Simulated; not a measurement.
# Ba2Co2S4, r2SCAN: a self-consistent calculation at fixed positions

Program: an electronic-structure code (development build), plane waves with its own PAW datasets. The cell matches entry 2010018 of the Crystallography Open Database, at 1.006 times its volume per atom.

## Input

Lengths are in Å, energies in eV and positions fractional. Keys for the starting density, mixing and convergence are left out.

```yaml
crystal:
  lattice:
    - [4.58291798, 0.0, 0.0]
    - [0.0, 8.95638268, 0.0]
    - [-0.03437439, 0.0, 4.57978119]
  atoms:
    - { symbol: Ba, position: [0.75, 0.1976, 0.75] }
    - { symbol: Ba, position: [0.25, 0.8024, 0.25] }
    - { symbol: Co, position: [0.75, 0.5938, 0.75], spin: 0.0 }
    - { symbol: Co, position: [0.25, 0.4062, 0.25], spin: -2.0 }
    - { symbol: S, position: [0.75, 0.849, 0.75] }
    - { symbol: S, position: [0.25, 0.151, 0.25] }
    - { symbol: S, position: [0.75, 0.5, 0.25] }
    - { symbol: S, position: [0.25, 0.5, 0.75] }
kpoints:
  mp_grid: { grid: [4, 2, 4], shift: [0.0, 0.0, 0.5] }
magnetization:
  spin_polarized: true
scf:
  occupations: { method: gaussian, width: 0.0902 }
  lower_state_search: "off"
hamiltonian:
  pseudopotentials: { kind: paw }
  xc: r2scan
basis:
  ecutwfc: 500
```

## Result

- Free energy: -25826.3772 eV per cell, -3228.2972 eV per atom (its zero depends on the PAW datasets)
- Valence electrons: 78
- Spin: collinear
- Total spin moment of the cell: about 0.0 μB

Electrons near each atom are the smooth valence density's integral over a sphere (radii in Å: Ba 1.40, Co 1.39, S 1.32). The spheres may overlap, only waves up to 11 Å⁻¹ are summed, and the values aren't ionic charges. The spin moments are the program's own, from other spheres that don't overlap.

| Atom | Electrons | Spin moment, μB |
|---|---|---|
| Ba 1 | 7.34 | 0.01 |
| Ba 2 | 7.34 | -0.01 |
| Co 3 | 16.43 | 2.23 |
| Co 4 | 16.43 | -2.24 |
| S 5 | 5.39 | 0.06 |
| S 6 | 5.39 | -0.06 |
| S 7 | 5.46 | -0.01 |
| S 8 | 5.46 | 0.00 |

Long-wave Fourier components of the smooth valence density, as the integral over the cell of the density times exp(-iG·r), in electrons:

| h k l | d, Å | Re | Im |
|---|---|---|---|
| 0 1 0 | 8.956 | -26.1 | 0.00 |
| 0 2 0 | 4.478 | 7.58 | 0.00 |
| 1 1 0 | 4.080 | -12.3 | 0.00 |
| 1 -1 0 | 4.080 | 12.3 | 0.00 |
| 0 1 1 | 4.078 | -12.3 | 0.00 |
| 0 1 -1 | 4.078 | 12.3 | 0.00 |
| 1 0 -1 | 3.252 | 33.8 | 0.00 |
| 1 0 1 | 3.227 | -33.6 | 0.00 |
| 1 2 0 | 3.203 | 22.8 | 0.00 |
| 1 -2 0 | 3.203 | -22.8 | 0.00 |
| 0 2 1 | 3.202 | 22.8 | 0.00 |
| 0 2 -1 | 3.202 | -22.8 | 0.00 |
| 1 1 -1 | 3.057 | -9.93 | 0.03 |
| 1 -1 -1 | 3.057 | -9.93 | -0.03 |

This state isn't known to be the ground state.
